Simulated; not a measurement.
# As7Zn8, r2SCAN: a self-consistent calculation at fixed positions

Program: an electronic-structure code (development build), plane waves with its own PAW datasets. The cell is a crystal's, with a point defect. It was generated, and needn't be a real material.

## Input

Lengths are in Å, energies in eV and positions fractional. Keys for the starting density, mixing and convergence are left out.

```yaml
crystal:
  lattice:
    - [5.741895, -0.04327, 0.00402]
    - [-0.055491, 7.352131, 0.022171]
    - [0.005355, 0.02303, 7.602313]
  atoms:
    - { symbol: As, position: [0.128431, 0.107094, 0.112374] }
    - { symbol: As, position: [0.368355, 0.952124, 0.620378] }
    - { symbol: As, position: [0.647549, 0.417578, 0.894052] }
    - { symbol: As, position: [0.894286, 0.554786, 0.38562] }
    - { symbol: As, position: [0.873248, 0.950349, 0.893351] }
    - { symbol: As, position: [0.629329, 0.059987, 0.377282] }
    - { symbol: As, position: [0.142202, 0.40769, 0.61157] }
    - { symbol: Zn, position: [0.512945, 0.618198, 0.60974] }
    - { symbol: Zn, position: [0.939225, 0.366446, 0.095109] }
    - { symbol: Zn, position: [0.033841, 0.878924, 0.362994] }
    - { symbol: Zn, position: [0.470572, 0.137607, 0.855019] }
    - { symbol: Zn, position: [0.462191, 0.396179, 0.408141] }
    - { symbol: Zn, position: [0.052586, 0.627535, 0.867858] }
    - { symbol: Zn, position: [0.970794, 0.135589, 0.648109] }
    - { symbol: Zn, position: [0.541461, 0.837303, 0.129099] }
kpoints:
  mp_grid: { grid: [3, 3, 3], shift: [0.0, 0.0, 0.5] }
magnetization:
  spin_polarized: false
scf:
  occupations: { method: gaussian, width: 0.1278 }
  lower_state_search: "off"
hamiltonian:
  pseudopotentials: { kind: paw }
  xc: r2scan
basis:
  ecutwfc: 500
```

## Result

- Free energy: -60655.5222 eV per cell, -4043.7015 eV per atom (its zero depends on the PAW datasets)
- Energy extrapolated to zero smearing: -60655.5054 eV per cell
- Valence electrons: 201
- k-points at the start of the run: 14
- Spin: not polarised

Electrons near each atom are the smooth valence density's integral over a sphere (radii in Å: As 1.40, Zn 1.40). The spheres may overlap, only waves up to 11 Å⁻¹ are summed, and the values aren't ionic charges.

| Atom | Electrons |
|---|---|
| As 1 | 14.19 |
| As 2 | 14.15 |
| As 3 | 14.13 |
| As 4 | 14.03 |
| As 5 | 14.12 |
| As 6 | 14.04 |
| As 7 | 14.30 |
| Zn 8 | 11.20 |
| Zn 9 | 11.53 |
| Zn 10 | 11.12 |
| Zn 11 | 11.41 |
| Zn 12 | 11.23 |
| Zn 13 | 11.03 |
| Zn 14 | 11.43 |
| Zn 15 | 10.93 |

Long-wave Fourier components of the smooth valence density, as its integral over the cell times exp(-iG·r), in electrons:

| h k l | d, Å | Re | Im |
|---|---|---|---|
| 0 0 1 | 7.602 | -9.36 | 12.1 |
| 0 1 0 | 7.351 | 9.72 | -14.4 |
| 1 0 0 | 5.741 | 10.2 | 7.62 |
| 0 1 1 | 5.301 | 13.7 | -11.0 |
| 0 1 -1 | 5.269 | 4.95 | -0.21 |
| 1 0 1 | 4.585 | 20.6 | 7.30 |
| 1 0 -1 | 4.578 | 2.05 | 18.6 |
| 1 -1 0 | 4.558 | -2.86 | -4.16 |
| 1 1 0 | 4.492 | -8.46 | -7.52 |
| 1 -1 -1 | 3.914 | 4.86 | -6.33 |
| 1 -1 1 | 3.905 | -1.98 | -5.79 |
| 1 1 1 | 3.876 | -2.74 | 0.24 |
| 1 1 -1 | 3.859 | 7.25 | -14.8 |
| 0 0 2 | 3.801 | 13.0 | 11.1 |

This state isn't known to be the ground state.
